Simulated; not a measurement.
# Au2Ba2S8B2, BLYP: a self-consistent calculation at fixed positions

Program: an electronic-structure code (development build), plane waves with its own PAW datasets. The cell is a known structure type with other elements put in, at an estimated volume, with no exact symmetry. It was generated, and needn't be a real material.

## Input

Lengths are in Å, energies in eV and positions fractional. Keys for the starting density, mixing and convergence are left out.

```yaml
crystal:
  lattice:
    - [-0.00827803, 5.96557332, 0.06679412]
    - [7.39002264, -2.99271921, 0.10532221]
    - [1.3613983, -0.08120363, -6.95543819]
  atoms:
    - { symbol: Au, position: [0.4422, 0.910037, 0.245914] }
    - { symbol: Au, position: [0.559478, 0.10041, 0.763626] }
    - { symbol: Ba, position: [0.819124, 0.634314, 0.703732] }
    - { symbol: Ba, position: [0.187815, 0.373862, 0.312244] }
    - { symbol: S, position: [0.33563, 0.679095, 0.550899] }
    - { symbol: S, position: [0.658452, 0.317998, 0.46348] }
    - { symbol: S, position: [0.982624, 0.930638, 0.32611] }
    - { symbol: S, position: [0.023834, 0.074329, 0.678333] }
    - { symbol: S, position: [0.59947, 0.71261, 0.057812] }
    - { symbol: S, position: [0.886554, 0.270896, 0.939672] }
    - { symbol: S, position: [0.406475, 0.283433, 0.938998] }
    - { symbol: S, position: [0.124372, 0.732753, 0.069893] }
    - { symbol: B, position: [0.884123, 0.791633, 0.154162] }
    - { symbol: B, position: [0.104657, 0.190628, 0.858232] }
kpoints:
  mp_grid: { grid: [3, 3, 3], shift: [0.5, 0.0, 0.5] }
magnetization:
  spin_polarized: false
scf:
  occupations: { method: fermi_dirac }
  lower_state_search: "off"
hamiltonian:
  pseudopotentials: { kind: paw }
  xc: blyp
basis:
  ecutwfc: 420
```

## Result

- Free energy: -45860.6614 eV per cell, -3275.7615 eV per atom (its zero depends on the PAW datasets)
- Energy extrapolated to zero smearing: -45860.5200 eV per cell
- Valence electrons: 112
- k-points at the start of the run: 14
- Spin: not polarised

Electrons near each atom are the smooth valence density's integral over a sphere (radii in Å: Au 1.40, Ba 1.40, S 1.32, B 1.15). The spheres may overlap, only waves up to 11 Å⁻¹ are summed, and the values aren't ionic charges.

| Atom | Electrons |
|---|---|
| Au 1 | 17.70 |
| Au 2 | 17.76 |
| Ba 3 | 7.39 |
| Ba 4 | 7.39 |
| S 5 | 5.24 |
| S 6 | 5.27 |
| S 7 | 5.53 |
| S 8 | 5.63 |
| S 9 | 5.56 |
| S 10 | 5.57 |
| S 11 | 5.52 |
| S 12 | 5.57 |
| B 13 | 3.61 |
| B 14 | 3.68 |

Long-wave Fourier components of the smooth valence density, as its integral over the cell times exp(-iG·r), in electrons:

| h k l | d, Å | Re | Im |
|---|---|---|---|
| 0 1 0 | 7.275 | 20.6 | -0.75 |
| 0 0 1 | 6.978 | 3.94 | 0.42 |
| 0 1 1 | 5.539 | 23.2 | -0.81 |
| 1 0 0 | 5.521 | -17.7 | -0.21 |
| 1 -1 0 | 5.516 | -18.7 | -1.05 |
| 0 1 -1 | 4.649 | -17.1 | 0.34 |
| 1 -1 -1 | 4.522 | -11.1 | -0.91 |
| 1 0 1 | 4.428 | -17.5 | 1.05 |
| 1 0 -1 | 4.238 | 14.4 | 0.79 |
| 1 -1 1 | 4.156 | 9.99 | -0.10 |
| 1 1 0 | 3.766 | -11.3 | 0.70 |
| 1 -2 0 | 3.760 | -16.5 | -1.39 |
| 0 2 0 | 3.638 | -6.70 | -1.15 |
| 1 -2 -1 | 3.538 | -17.1 | -2.08 |

This state isn't known to be the ground state.
